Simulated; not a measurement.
# S4In2Zn, PBE: a self-consistent calculation at fixed positions

Program: an electronic-structure code (development build), plane waves with its own PAW datasets. The cell is a known structure type with other elements put in, then strained and with its atoms displaced. It was generated, and needn't be a real material.

## Input

Lengths are in Å, energies in eV and positions fractional. Keys for the starting density, mixing and convergence are left out.

```yaml
crystal:
  lattice:
    - [0.008843, 5.659342, 0.032657]
    - [5.625972, 0.008843, -0.011916]
    - [2.829321, 2.801441, -5.641668]
  atoms:
    - { symbol: S, position: [0.363673, 0.42953, 0.762271] }
    - { symbol: S, position: [0.606356, 0.140523, 0.222544] }
    - { symbol: S, position: [0.916842, 0.940478, 0.712892] }
    - { symbol: S, position: [0.168369, 0.590474, 0.245281] }
    - { symbol: In, position: [0.80426, 0.246977, 0.47075] }
    - { symbol: Zn, position: [0.03139, 0.020782, 0.008388] }
    - { symbol: In, position: [0.509172, 0.468531, 0.96651] }
kpoints:
  mp_grid: { grid: [4, 4, 3], shift: [0.5, 0.5, 0.0] }
magnetization:
  spin_polarized: false
scf:
  occupations: { method: gaussian, width: 0.2358 }
  lower_state_search: "off"
hamiltonian:
  pseudopotentials: { kind: paw }
  xc: pbe
basis:
  ecutwfc: 420
```

## Result

- Free energy: -18123.1377 eV per cell, -2589.0197 eV per atom (its zero depends on the PAW datasets)
- Energy extrapolated to zero smearing: -18123.1377 eV per cell
- Valence electrons: 62
- k-points at the start of the run: 24
- Spin: not polarised

Electrons near each atom are the smooth valence density's integral over a sphere (radii in Å: S 1.32, In 1.40, Zn 1.40). The spheres may overlap, only waves up to 11 Å⁻¹ are summed, and the values aren't ionic charges.

| Atom | Electrons |
|---|---|
| S 1 | 5.70 |
| S 2 | 5.41 |
| S 3 | 5.43 |
| S 4 | 5.40 |
| In 5 | 11.70 |
| Zn 6 | 10.99 |
| In 7 | 12.13 |

Long-wave Fourier components of the smooth valence density, as its integral over the cell times exp(-iG·r), in electrons:

| h k l | d, Å | Re | Im |
|---|---|---|---|
| 0 0 1 | 5.652 | 10.7 | -0.30 |
| 1 0 0 | 5.084 | 2.86 | 5.89 |
| 0 1 1 | 5.045 | -3.02 | 4.04 |
| 1 0 1 | 5.037 | -3.50 | -12.4 |
| 0 1 0 | 5.028 | -0.56 | -14.9 |
| 1 1 1 | 3.996 | 8.74 | 4.52 |
| 1 -1 0 | 3.983 | 9.86 | 3.40 |
| 1 -1 -1 | 3.273 | 22.6 | -19.3 |
| 1 1 0 | 3.271 | 26.8 | 7.24 |
| 1 1 2 | 3.255 | 21.9 | -10.6 |
| 1 -1 1 | 3.239 | 22.5 | 8.41 |
| 1 0 -1 | 3.153 | -4.05 | -7.40 |
| 0 1 2 | 3.137 | 5.86 | -15.0 |
| 0 1 -1 | 3.124 | 1.80 | 5.60 |

This state isn't known to be the ground state.
